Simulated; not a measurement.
# Ag2Hg4Ti2, a composed functional: a self-consistent calculation at fixed positions

Program: an electronic-structure code (development build), plane waves with its own PAW datasets. The cell is strained, with displaced atoms. It was generated, and needn't be a real material.

## Input

Lengths are in Å, energies in eV and positions fractional. Keys for the starting density, mixing and convergence are left out.

```yaml
crystal:
  lattice:
    - [4.025712, 0.002216, 0.020591]
    - [0.002216, 4.091216, 0.016054]
    - [0.040288, 0.031411, 7.86607]
  atoms:
    - { symbol: Ag, position: [0.995103, 0.046491, 0.997839] }
    - { symbol: Ag, position: [0.01491, 0.010023, 0.525319] }
    - { symbol: Hg, position: [0.032326, 0.511246, 0.257778] }
    - { symbol: Hg, position: [0.036539, 0.497735, 0.759285] }
    - { symbol: Hg, position: [0.486163, 0.001505, 0.250645] }
    - { symbol: Hg, position: [0.527864, 0.988073, 0.753358] }
    - { symbol: Ti, position: [0.514859, 0.480651, 0.998636] }
    - { symbol: Ti, position: [0.504984, 0.478778, 0.480187] }
kpoints:
  mp_grid: { grid: [5, 5, 3], shift: [0.5, 0.5, 0.0] }
magnetization:
  spin_polarized: false
scf:
  occupations: { method: fermi_dirac, width: 0.0789 }
  lower_state_search: "off"
hamiltonian:
  pseudopotentials: { kind: paw }
  xc:
    exchange: { pbe: { weight: 1.0, kappa: 0.543, mu: 0.1375 } }
    correlation: pbesol
basis:
  ecutwfc: 420
```

## Result

- Free energy: -74760.0922 eV per cell, -9345.0115 eV per atom (its zero depends on the PAW datasets)
- Energy extrapolated to zero smearing: -74760.0121 eV per cell
- Valence electrons: 142
- k-points at the start of the run: 38
- Spin: not polarised

Electrons near each atom are the smooth valence density's integral over a sphere (radii in Å: Ag 1.40, Hg 1.40, Ti 1.40). The spheres may overlap, only waves up to 11 Å⁻¹ are summed, and the values aren't ionic charges.

| Atom | Electrons |
|---|---|
| Ag 1 | 18.41 |
| Ag 2 | 18.39 |
| Hg 3 | 18.96 |
| Hg 4 | 18.97 |
| Hg 5 | 18.95 |
| Hg 6 | 18.95 |
| Ti 7 | 10.99 |
| Ti 8 | 10.98 |

Long-wave Fourier components of the smooth valence density, as its integral over the cell times exp(-iG·r), in electrons:

| h k l | d, Å | Re | Im |
|---|---|---|---|
| 0 0 1 | 7.866 | 0.80 | 1.76 |
| 0 1 0 | 4.091 | 11.7 | -5.73 |
| 1 0 0 | 4.026 | 11.7 | -5.02 |
| 0 0 2 | 3.933 | -13.7 | 2.08 |
| 0 1 1 | 3.641 | -0.31 | 0.16 |
| 0 1 -1 | 3.618 | -0.45 | -6.48 |
| 1 0 1 | 3.599 | -3.04 | 5.74 |
| 1 0 -1 | 3.569 | 3.18 | -1.19 |
| 1 1 0 | 2.871 | -9.43 | 1.98 |
| 1 -1 0 | 2.868 | -9.64 | 7.17 |
| 0 1 2 | 2.846 | 9.39 | -14.7 |
| 1 0 2 | 2.828 | 10.4 | 0.79 |
| 0 1 -2 | 2.824 | 9.35 | -0.17 |
| 1 0 -2 | 2.799 | 10.2 | 7.48 |

This state isn't known to be the ground state.
